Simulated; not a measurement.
# GaSb, r2SCAN: a self-consistent calculation at fixed positions

Program: an electronic-structure code (development build), plane waves with its own PAW datasets. The cell matches entry 9008847 of the Crystallography Open Database, at 0.995 times its volume per atom.

## Input

Lengths are in Å, energies in eV and positions fractional. Keys for the starting density, mixing and convergence are left out.

```yaml
crystal:
  lattice:
    - [0.0, 3.054125, 3.054125]
    - [3.054125, 0.0, 3.054125]
    - [3.054125, 3.054125, 0.0]
  atoms:
    - { symbol: Ga, position: [0.0, 0.0, 0.0] }
    - { symbol: Sb, position: [0.25, 0.25, 0.25] }
kpoints:
  mp_grid: { grid: [5, 5, 5], shift: [0.0, 0.0, 0.0] }
magnetization:
  spin_polarized: false
scf:
  occupations: { method: fermi_dirac }
  lower_state_search: "off"
hamiltonian:
  pseudopotentials: { kind: paw }
  xc: r2scan
basis:
  ecutwfc: 500
```

## Result

- Free energy: -10289.7991 eV per cell, -5144.8995 eV per atom (its zero depends on the PAW datasets)
- Energy extrapolated to zero smearing: -10289.7980 eV per cell
- Valence electrons: 28
- k-points at the start of the run: 10
- Spin: not polarised

Electrons near each atom are the smooth valence density's integral over a sphere (radii in Å: Ga 1.40, Sb 1.40). The spheres may overlap, only waves up to 11 Å⁻¹ are summed, and the values aren't ionic charges.

| Atom | Electrons |
|---|---|
| Ga 1 | 12.04 |
| Sb 2 | 13.27 |

Long-wave Fourier components of the smooth valence density, as its integral over the cell times exp(-iG·r), in electrons:

| h k l | d, Å | Re | Im |
|---|---|---|---|
| 0 0 1 | 3.527 | 9.86 | -10.1 |
| 0 1 0 | 3.527 | 9.86 | -10.1 |
| 1 0 0 | 3.527 | 9.86 | -10.1 |
| 1 1 1 | 3.527 | 9.86 | 10.1 |
| 0 1 1 | 3.054 | 0.13 | 0.00 |
| 1 0 1 | 3.054 | 0.13 | 0.00 |
| 1 1 0 | 3.054 | 0.13 | 0.00 |
| 0 1 -1 | 2.160 | 13.7 | 0.00 |
| 1 0 -1 | 2.160 | 13.7 | 0.00 |
| 1 1 2 | 2.160 | 13.7 | 0.00 |
| 1 2 1 | 2.160 | 13.7 | 0.00 |
| 1 -1 0 | 2.160 | 13.7 | 0.00 |
| 2 1 1 | 2.160 | 13.7 | 0.00 |
| 0 1 2 | 1.842 | 6.43 | 5.21 |

This state isn't known to be the ground state.
